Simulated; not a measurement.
# Si4N6Na2, r2SCAN: a self-consistent calculation at fixed positions

Program: an electronic-structure code (development build), plane waves with its own PAW datasets. The cell is strained, with displaced atoms. It was generated, and needn't be a real material.

## Input

Lengths are in Å, energies in eV and positions fractional. Keys for the starting density, mixing and convergence are left out.

```yaml
crystal:
  lattice:
    - [4.713741, 2.816632, -0.058333]
    - [4.66625, -2.73491, -0.034761]
    - [0.047963, 0.020899, -4.826637]
  atoms:
    - { symbol: Si, position: [0.009745, 0.325617, 0.999113] }
    - { symbol: Si, position: [0.968709, 0.698314, 0.499896] }
    - { symbol: Si, position: [0.661384, 0.99709, 0.004612] }
    - { symbol: Si, position: [0.353403, 0.99375, 0.500719] }
    - { symbol: "N", position: [0.059993, 0.353953, 0.617202] }
    - { symbol: "N", position: [0.932076, 0.648057, 0.133037] }
    - { symbol: "N", position: [0.628714, 0.927973, 0.614988] }
    - { symbol: "N", position: [0.356718, 0.087186, 0.098047] }
    - { symbol: "N", position: [0.217373, 0.795754, 0.533876] }
    - { symbol: "N", position: [0.810618, 0.191914, 0.001406] }
    - { symbol: Na, position: [0.36285, 0.633763, 0.031219] }
    - { symbol: Na, position: [0.658266, 0.333833, 0.522681] }
kpoints:
  mp_grid: { grid: [4, 4, 4], shift: [0.0, 0.5, 0.5] }
magnetization:
  spin_polarized: false
scf:
  occupations: { method: cold, width: 0.2393 }
  lower_state_search: "off"
hamiltonian:
  pseudopotentials: { kind: paw }
  xc: r2scan
basis:
  ecutwfc: 500
```

## Result

- Free energy: -7853.2443 eV per cell, -654.4370 eV per atom (its zero depends on the PAW datasets)
- Energy extrapolated to zero smearing: -7853.2443 eV per cell
- Valence electrons: 64
- k-points at the start of the run: 32
- Spin: not polarised

Electrons near each atom are the smooth valence density's integral over a sphere (radii in Å: Si 1.40, N 1.02, Na 1.40). The spheres may overlap, only waves up to 11 Å⁻¹ are summed, and the values aren't ionic charges.

| Atom | Electrons |
|---|---|
| Si 1 | 5.83 |
| Si 2 | 5.45 |
| Si 3 | 5.96 |
| Si 4 | 6.19 |
| N 5 | 5.19 |
| N 6 | 5.27 |
| N 7 | 5.50 |
| N 8 | 5.38 |
| N 9 | 5.33 |
| N 10 | 5.41 |
| Na 11 | 8.47 |
| Na 12 | 8.54 |

Long-wave Fourier components of the smooth valence density, as the integral over the cell of the density times exp(-iG·r), in electrons:

| h k l | d, Å | Re | Im |
|---|---|---|---|
| 0 0 1 | 4.826 | -0.01 | 0.56 |
| 1 0 0 | 4.813 | -2.36 | 0.69 |
| 0 1 0 | 4.741 | -1.03 | -0.94 |
| 1 1 0 | 4.689 | 3.82 | 0.00 |
| 1 0 1 | 3.438 | -2.61 | -4.28 |
| 1 1 1 | 3.397 | 1.24 | 1.07 |
| 0 1 1 | 3.387 | 2.54 | 3.93 |
| 1 0 -1 | 3.379 | 2.29 | -4.24 |
| 0 1 -1 | 3.377 | -3.84 | 1.72 |
| 1 1 -1 | 3.330 | -1.13 | 0.23 |
| 1 -1 0 | 2.775 | -13.8 | 1.18 |
| 2 1 0 | 2.744 | -11.5 | -0.23 |
| 1 2 0 | 2.704 | -12.0 | -0.69 |
| 1 -1 1 | 2.415 | -2.60 | 6.32 |

This state isn't known to be the ground state.
